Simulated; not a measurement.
# CoN2, a composed functional: a self-consistent calculation at fixed positions

Program: an electronic-structure code (development build), plane waves with its own PAW datasets. The cell is a known structure type with other elements put in, at an estimated volume. It was generated, and needn't be a real material.

## Input

Lengths are in Å, energies in eV and positions fractional. Keys for the starting density, mixing and convergence are left out.

```yaml
crystal:
  lattice:
    - [0.0, 2.365351, 2.365351]
    - [2.365351, 0.0, 2.365351]
    - [2.365351, 2.365351, 0.0]
  atoms:
    - { symbol: Co, position: [0.0, 0.0, 0.0] }
    - { symbol: "N", position: [0.25, 0.25, 0.25] }
    - { symbol: "N", position: [0.75, 0.75, 0.75] }
kpoints:
  mp_grid: { grid: [7, 7, 7], shift: [0.0, 0.0, 0.0] }
magnetization:
  spin_polarized: false
scf:
  occupations: { method: fermi_dirac }
  lower_state_search: "off"
hamiltonian:
  pseudopotentials: { kind: paw }
  xc:
    exchange: { pbe: { weight: 1.0, kappa: 0.999, mu: 0.2635 } }
    correlation: lda
basis:
  ecutwfc: 420
```

## Result

- Free energy: -5957.9578 eV per cell, -1985.9859 eV per atom (its zero depends on the PAW datasets)
- Energy extrapolated to zero smearing: -5957.9247 eV per cell
- Valence electrons: 27
- k-points at the start of the run: 20
- Spin: not polarised

Electrons near each atom are the smooth valence density's integral over a sphere (radii in Å: Co 1.39, N 1.02). The spheres may overlap, only waves up to 11 Å⁻¹ are summed, and the values aren't ionic charges.

| Atom | Electrons |
|---|---|
| Co 1 | 17.45 |
| N 2 | 4.68 |
| N 3 | 4.68 |

Long-wave Fourier components of the smooth valence density, as its integral over the cell times exp(-iG·r), in electrons:

| h k l | d, Å | Re | Im |
|---|---|---|---|
| 0 0 1 | 2.731 | 11.9 | 0.00 |
| 0 1 0 | 2.731 | 11.9 | 0.00 |
| 1 0 0 | 2.731 | 11.9 | 0.00 |
| 1 1 1 | 2.731 | 11.9 | 0.00 |
| 0 1 1 | 2.365 | 5.64 | 0.00 |
| 1 0 1 | 2.365 | 5.64 | 0.00 |
| 1 1 0 | 2.365 | 5.64 | 0.00 |
| 0 1 -1 | 1.673 | 10.8 | 0.00 |
| 1 0 -1 | 1.673 | 10.8 | 0.00 |
| 1 1 2 | 1.673 | 10.8 | 0.00 |
| 1 2 1 | 1.673 | 10.8 | 0.00 |
| 1 -1 0 | 1.673 | 10.8 | 0.00 |
| 2 1 1 | 1.673 | 10.8 | 0.00 |
| 0 1 2 | 1.426 | 6.58 | 0.00 |

This state isn't known to be the ground state.
